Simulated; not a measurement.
# KSb2Al2O7, a composed functional: a self-consistent calculation at fixed positions

Program: an electronic-structure code (development build), plane waves with its own PAW datasets. The cell is a crystal's, with a point defect. It was generated, and needn't be a real material.

## Input

Lengths are in Å, energies in eV and positions fractional. Keys for the starting density, mixing and convergence are left out.

```yaml
crystal:
  lattice:
    - [5.570931, 0.018587, 0.007258]
    - [-2.769368, 4.843114, -0.005227]
    - [0.010366, -0.002636, 7.986166]
  atoms:
    - { symbol: K, position: [0.342641, 0.63016, 0.586797] }
    - { symbol: Sb, position: [0.357027, 0.669445, 0.157477] }
    - { symbol: Sb, position: [0.647356, 0.305032, 0.86645] }
    - { symbol: Al, position: [0.938528, 0.969492, 0.20224] }
    - { symbol: Al, position: [0.003922, 0.032575, 0.780031] }
    - { symbol: O, position: [0.144523, 0.792043, 0.2713] }
    - { symbol: O, position: [0.176432, 0.323834, 0.267575] }
    - { symbol: O, position: [0.613127, 0.808533, 0.280526] }
    - { symbol: O, position: [0.811807, 0.129188, 0.689119] }
    - { symbol: O, position: [0.331176, 0.181171, 0.704979] }
    - { symbol: O, position: [0.826643, 0.6568, 0.69621] }
    - { symbol: O, position: [0.002148, 0.986397, 0.982837] }
kpoints:
  mp_grid: { grid: [4, 4, 3], shift: [0.5, 0.0, 0.5] }
magnetization:
  spin_polarized: false
scf:
  occupations: { method: fermi_dirac }
  lower_state_search: "off"
hamiltonian:
  pseudopotentials: { kind: paw }
  xc: { exchange: b88, correlation: lyp }
total_charge: 1
basis:
  ecutwfc: 420
```

## Result

- Free energy: -19618.1093 eV per cell, -1634.8424 eV per atom (its zero depends on the PAW datasets)
- Energy extrapolated to zero smearing: -19617.9527 eV per cell
- Valence electrons: 86
- k-points at the start of the run: 24
- Spin: not polarised

Electrons near each atom are the smooth valence density's integral over a sphere (radii in Å: K 1.40, Sb 1.40, Al 1.40, O 0.95). The spheres may overlap, only waves up to 11 Å⁻¹ are summed, and the values aren't ionic charges.

| Atom | Electrons |
|---|---|
| K 1 | 7.83 |
| Sb 2 | 14.76 |
| Sb 3 | 12.99 |
| Al 4 | 3.88 |
| Al 5 | 5.36 |
| O 6 | 5.69 |
| O 7 | 5.72 |
| O 8 | 6.14 |
| O 9 | 5.72 |
| O 10 | 5.73 |
| O 11 | 5.50 |
| O 12 | 5.82 |

Long-wave Fourier components of the smooth valence density, as its integral over the cell times exp(-iG·r), in electrons:

| h k l | d, Å | Re | Im |
|---|---|---|---|
| 0 0 1 | 7.986 | 7.95 | 2.87 |
| 0 1 0 | 4.852 | -1.98 | 5.64 |
| 1 0 0 | 4.845 | -6.16 | -5.62 |
| 1 -1 0 | 4.818 | 1.26 | 8.46 |
| 0 1 -1 | 4.148 | -19.5 | -6.79 |
| 1 0 1 | 4.146 | -20.0 | 3.78 |
| 0 1 1 | 4.146 | 25.5 | -2.86 |
| 1 0 -1 | 4.139 | 20.3 | 4.27 |
| 1 -1 1 | 4.130 | 20.3 | -5.60 |
| 1 -1 -1 | 4.120 | -20.7 | -6.72 |
| 0 0 2 | 3.993 | -25.8 | -8.99 |
| 1 0 2 | 3.084 | -10.8 | 3.52 |
| 0 1 -2 | 3.084 | -13.6 | -5.24 |
| 0 1 2 | 3.082 | 16.3 | 2.55 |

This state isn't known to be the ground state.
